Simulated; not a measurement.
# Ba2ThCu2S5, PBE: a self-consistent calculation at fixed positions

Program: an electronic-structure code (development build), plane waves with its own PAW datasets. The cell is a crystal's, with a point defect. It was generated, and needn't be a real material. It carries a charge of -1 e.

## Input

Lengths are in Å, energies in eV and positions fractional. Keys for the starting density, mixing and convergence are left out.

```yaml
crystal:
  lattice:
    - [-0.007481, 4.201866, -0.003767]
    - [6.960054, -2.113257, 0.049833]
    - [-2.828963, 2.113535, -8.737454]
  atoms:
    - { symbol: Ba, position: [0.009167, 0.003771, 0.990268] }
    - { symbol: Ba, position: [0.164494, 0.655082, 0.31045] }
    - { symbol: Th, position: [0.826559, 0.343, 0.69384] }
    - { symbol: Cu, position: [0.548568, 0.832515, 0.718463] }
    - { symbol: Cu, position: [0.428589, 0.19641, 0.30266] }
    - { symbol: S, position: [0.168252, 0.969136, 0.684578] }
    - { symbol: S, position: [0.857468, 0.013754, 0.313148] }
    - { symbol: S, position: [0.372646, 0.716004, 0.939487] }
    - { symbol: S, position: [0.616838, 0.293346, 0.067209] }
    - { symbol: S, position: [0.484735, 0.488126, 0.496812] }
kpoints:
  mp_grid: { grid: [5, 3, 2], shift: [0.5, 0.0, 0.5] }
magnetization:
  spin_polarized: false
scf:
  occupations: { method: fermi_dirac }
  lower_state_search: "off"
hamiltonian:
  pseudopotentials: { kind: paw }
  xc: pbe
total_charge: -1
basis:
  ecutwfc: 420
```

## Result

- Free energy: -42895.5124 eV per cell, -4289.5512 eV per atom (its zero depends on the PAW datasets)
- Energy extrapolated to zero smearing: -42895.4529 eV per cell
- Valence electrons: 101
- k-points at the start of the run: 15
- Spin: not polarised

Electrons near each atom are the smooth valence density's integral over a sphere (radii in Å: Ba 1.40, Th 1.40, Cu 1.40, S 1.32). The spheres may overlap, only waves up to 11 Å⁻¹ are summed, and the values aren't ionic charges.

| Atom | Electrons |
|---|---|
| Ba 1 | 7.63 |
| Ba 2 | 7.37 |
| Th 3 | 8.39 |
| Cu 4 | 18.60 |
| Cu 5 | 18.61 |
| S 6 | 5.43 |
| S 7 | 5.36 |
| S 8 | 5.35 |
| S 9 | 5.39 |
| S 10 | 5.42 |

Long-wave Fourier components of the smooth valence density, as the integral over the cell of the density times exp(-iG·r), in electrons:

| h k l | d, Å | Re | Im |
|---|---|---|---|
| 0 0 1 | 8.716 | -7.23 | 2.39 |
| 0 1 0 | 6.604 | 15.8 | -2.57 |
| 0 1 -1 | 6.303 | 29.5 | -0.22 |
| 0 1 1 | 4.612 | -19.4 | 5.44 |
| 0 0 2 | 4.358 | -27.3 | 3.96 |
| 0 1 -2 | 4.314 | -15.6 | -1.78 |
| 1 -1 1 | 3.991 | -25.6 | -4.51 |
| 1 0 0 | 3.982 | -24.5 | -2.60 |
| 1 -1 0 | 3.825 | -3.74 | -1.30 |
| 1 0 1 | 3.822 | -4.06 | 0.01 |
| 0 2 -1 | 3.470 | 30.4 | -3.72 |
| 1 -1 2 | 3.459 | 18.0 | 2.05 |
| 1 0 -1 | 3.449 | 19.0 | 2.42 |
| 0 2 0 | 3.302 | -15.1 | 5.36 |

This state isn't known to be the ground state.
